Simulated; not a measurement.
# Ge3Ti2Ag, PBEsol: a self-consistent calculation at fixed positions

Program: an electronic-structure code (development build), plane waves with its own PAW datasets. The cell is a known structure type with other elements put in, at an estimated volume. It was generated, and needn't be a real material.

## Input

Lengths are in Å, energies in eV and positions fractional. Keys for the starting density, mixing and convergence are left out.

```yaml
crystal:
  lattice:
    - [3.614433, 0.0, 0.0]
    - [0.0, 3.614433, 0.0]
    - [0.0, 0.0, 7.962935]
  atoms:
    - { symbol: Ge, position: [0.0, 0.5, 0.3835] }
    - { symbol: Ge, position: [0.5, 0.0, 0.6165] }
    - { symbol: Ti, position: [0.0, 0.5, 0.7315] }
    - { symbol: Ti, position: [0.5, 0.0, 0.2685] }
    - { symbol: Ge, position: [0.5, 0.5, 0.0] }
    - { symbol: Ag, position: [0.0, 0.0, 0.0] }
kpoints:
  mp_grid: { grid: [5, 5, 3], shift: [0.0, 0.0, 0.5] }
magnetization:
  spin_polarized: false
scf:
  occupations: { method: fermi_dirac }
  lower_state_search: "off"
hamiltonian:
  pseudopotentials: { kind: paw }
  xc: pbesol
basis:
  ecutwfc: 420
```

## Result

- Free energy: -25230.8653 eV per cell, -4205.1442 eV per atom (its zero depends on the PAW datasets)
- Energy extrapolated to zero smearing: -25230.7558 eV per cell
- Valence electrons: 85
- k-points at the start of the run: 12
- Spin: not polarised

Electrons near each atom are the smooth valence density's integral over a sphere (radii in Å: Ge 1.40, Ti 1.40, Ag 1.40). The spheres may overlap, only waves up to 11 Å⁻¹ are summed, and the values aren't ionic charges.

| Atom | Electrons |
|---|---|
| Ge 1 | 12.97 |
| Ge 2 | 12.97 |
| Ti 3 | 10.84 |
| Ti 4 | 10.84 |
| Ge 5 | 13.15 |
| Ag 6 | 18.40 |

Long-wave Fourier components of the smooth valence density, as its integral over the cell times exp(-iG·r), in electrons:

| h k l | d, Å | Re | Im |
|---|---|---|---|
| 0 0 1 | 7.963 | 8.80 | 0.00 |
| 0 0 2 | 3.982 | 11.1 | 0.00 |
| 0 1 0 | 3.614 | 3.48 | 0.00 |
| 1 0 0 | 3.614 | 3.48 | 0.00 |
| 0 1 1 | 3.291 | 3.21 | -1.83 |
| 0 1 -1 | 3.291 | 3.21 | 1.83 |
| 1 0 1 | 3.291 | 3.21 | 1.83 |
| 1 0 -1 | 3.291 | 3.21 | -1.83 |
| 0 1 2 | 2.676 | 2.48 | -14.9 |
| 0 1 -2 | 2.676 | 2.48 | 14.9 |
| 1 0 2 | 2.676 | 2.48 | 14.9 |
| 1 0 -2 | 2.676 | 2.48 | -14.9 |
| 0 0 3 | 2.654 | 35.4 | 0.00 |
| 1 1 0 | 2.556 | -10.2 | 0.00 |

This state isn't known to be the ground state.
